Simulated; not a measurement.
# IrInSr2O6, PBE: a self-consistent calculation at fixed positions

Program: an electronic-structure code (development build), plane waves with its own PAW datasets. The cell is a known structure type with other elements put in, at an estimated volume. It was generated, and needn't be a real material.

## Input

Lengths are in Å, energies in eV and positions fractional. Keys for the starting density, mixing and convergence are left out.

```yaml
crystal:
  lattice:
    - [0.0, 4.16722405, 4.16722405]
    - [4.16722405, 0.0, 4.16722405]
    - [4.16722405, 4.16722405, 0.0]
  atoms:
    - { symbol: Ir, position: [0.0, 0.0, 0.0], spin: 4.0 }
    - { symbol: In, position: [0.5, 0.5, 0.5] }
    - { symbol: Sr, position: [0.25, 0.25, 0.25] }
    - { symbol: Sr, position: [0.75, 0.75, 0.75] }
    - { symbol: O, position: [0.759165331, 0.240834669, 0.240834669] }
    - { symbol: O, position: [0.240834669, 0.759165331, 0.759165331] }
    - { symbol: O, position: [0.240834669, 0.759165331, 0.240834669] }
    - { symbol: O, position: [0.759165331, 0.240834669, 0.759165331] }
    - { symbol: O, position: [0.240834669, 0.240834669, 0.759165331] }
    - { symbol: O, position: [0.759165331, 0.759165331, 0.240834669] }
kpoints:
  mp_grid: { grid: [4, 4, 4], shift: [0.0, 0.0, 0.0] }
magnetization:
  spin_polarized: true
scf:
  occupations: { method: fermi_dirac }
hamiltonian:
  pseudopotentials: { kind: paw }
  xc: pbe
basis:
  ecutwfc: 420
```

## Result

- Free energy: -28028.9190 eV per cell, -2802.8919 eV per atom (its zero depends on the PAW datasets)
- Energy extrapolated to zero smearing: -28028.8434 eV per cell
- Valence electrons: 86
- k-points at the start of the run: 8
- Spin: collinear
- Total spin moment of the cell: about 1.7 μB

Electrons near each atom are the smooth valence density's integral over a sphere (radii in Å: Ir 1.40, In 1.40, Sr 1.40, O 0.95). The spheres may overlap, only waves up to 11 Å⁻¹ are summed, and the values aren't ionic charges. The spin moments are the program's own, from other spheres that don't overlap.

| Atom | Electrons | Spin moment, μB |
|---|---|---|
| Ir 1 | 16.31 | 0.73 |
| In 2 | 11.62 | 0.00 |
| Sr 3 | 7.94 | 0.00 |
| Sr 4 | 7.94 | 0.00 |
| O 5 | 5.65 | 0.10 |
| O 6 | 5.65 | 0.10 |
| O 7 | 5.65 | 0.10 |
| O 8 | 5.65 | 0.10 |
| O 9 | 5.65 | 0.10 |
| O 10 | 5.65 | 0.10 |

Long-wave Fourier components of the smooth valence density, as the integral over the cell of the density times exp(-iG·r), in electrons:

| h k l | d, Å | Re | Im |
|---|---|---|---|
| 0 0 1 | 4.812 | 5.13 | 0.00 |
| 0 1 0 | 4.812 | 5.13 | 0.00 |
| 1 0 0 | 4.812 | 5.13 | 0.00 |
| 1 1 1 | 4.812 | 5.13 | 0.00 |
| 0 1 1 | 4.167 | 19.7 | 0.00 |
| 1 0 1 | 4.167 | 19.7 | 0.00 |
| 1 1 0 | 4.167 | 19.7 | 0.00 |
| 0 1 -1 | 2.947 | 17.1 | 0.00 |
| 1 0 -1 | 2.947 | 17.1 | 0.00 |
| 1 1 2 | 2.947 | 17.1 | 0.00 |
| 1 2 1 | 2.947 | 17.1 | 0.00 |
| 1 -1 0 | 2.947 | 17.1 | 0.00 |
| 2 1 1 | 2.947 | 17.1 | 0.00 |
| 0 1 2 | 2.513 | 1.20 | 0.00 |

This state isn't known to be the ground state.
